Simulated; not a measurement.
# Sn4Sr2Au2, PBE: a self-consistent calculation at fixed positions

Program: an electronic-structure code (development build), plane waves with its own PAW datasets. The cell is a known structure type with other elements put in, then strained and with its atoms displaced. It was generated, and needn't be a real material.

## Input

Lengths are in Å, energies in eV and positions fractional. Keys for the starting density, mixing and convergence are left out.

```yaml
crystal:
  lattice:
    - [4.875661, 0.085602, 0.004902]
    - [2.254732, -10.232607, -0.378098]
    - [-0.004849, -0.175968, -4.672517]
  atoms:
    - { symbol: Sn, position: [0.047536, 0.910773, 0.744816] }
    - { symbol: Sn, position: [0.96868, 0.089647, 0.24439] }
    - { symbol: Sr, position: [0.377803, 0.224411, 0.753224] }
    - { symbol: Sr, position: [0.614441, 0.782862, 0.245616] }
    - { symbol: Sn, position: [0.737388, 0.494673, 0.757997] }
    - { symbol: Sn, position: [0.258761, 0.507497, 0.240388] }
    - { symbol: Au, position: [0.171223, 0.649191, 0.752476] }
    - { symbol: Au, position: [0.827564, 0.346125, 0.238455] }
kpoints:
  mp_grid: { grid: [4, 2, 4], shift: [0.5, 0.5, 0.0] }
magnetization:
  spin_polarized: false
scf:
  occupations: { method: gaussian, width: 0.0365 }
  lower_state_search: "off"
hamiltonian:
  pseudopotentials: { kind: paw }
  xc: pbe
basis:
  ecutwfc: 420
```

## Result

- Free energy: -57487.8356 eV per cell, -7185.9794 eV per atom (its zero depends on the PAW datasets)
- Energy extrapolated to zero smearing: -57487.8343 eV per cell
- Valence electrons: 114
- k-points at the start of the run: 16
- Spin: not polarised

Electrons near each atom are the smooth valence density's integral over a sphere (radii in Å: Sn 1.40, Sr 1.40, Au 1.40). The spheres may overlap, only waves up to 11 Å⁻¹ are summed, and the values aren't ionic charges.

| Atom | Electrons |
|---|---|
| Sn 1 | 12.26 |
| Sn 2 | 12.28 |
| Sr 3 | 7.97 |
| Sr 4 | 7.96 |
| Sn 5 | 12.27 |
| Sn 6 | 12.27 |
| Au 7 | 17.93 |
| Au 8 | 17.93 |

Long-wave Fourier components of the smooth valence density, as its integral over the cell times exp(-iG·r), in electrons:

| h k l | d, Å | Re | Im |
|---|---|---|---|
| 0 1 0 | 10.249 | -21.7 | -0.24 |
| 0 2 0 | 5.125 | 8.44 | -0.02 |
| 1 0 0 | 4.779 | 24.3 | -1.30 |
| 1 1 0 | 4.704 | 25.9 | -0.83 |
| 0 0 1 | 4.663 | 2.88 | 0.05 |
| 0 1 1 | 4.369 | -23.9 | -1.70 |
| 0 1 -1 | 4.130 | 19.9 | -0.36 |
| 1 -1 0 | 4.035 | -7.69 | -0.06 |
| 1 2 0 | 3.903 | -13.0 | -1.72 |
| 0 2 1 | 3.584 | 11.2 | 0.76 |
| 0 3 0 | 3.416 | -0.37 | 1.86 |
| 1 0 -1 | 3.367 | -15.8 | 0.88 |
| 1 1 1 | 3.340 | -16.3 | -0.80 |
| 0 2 -1 | 3.328 | -9.90 | -0.47 |

This state isn't known to be the ground state.
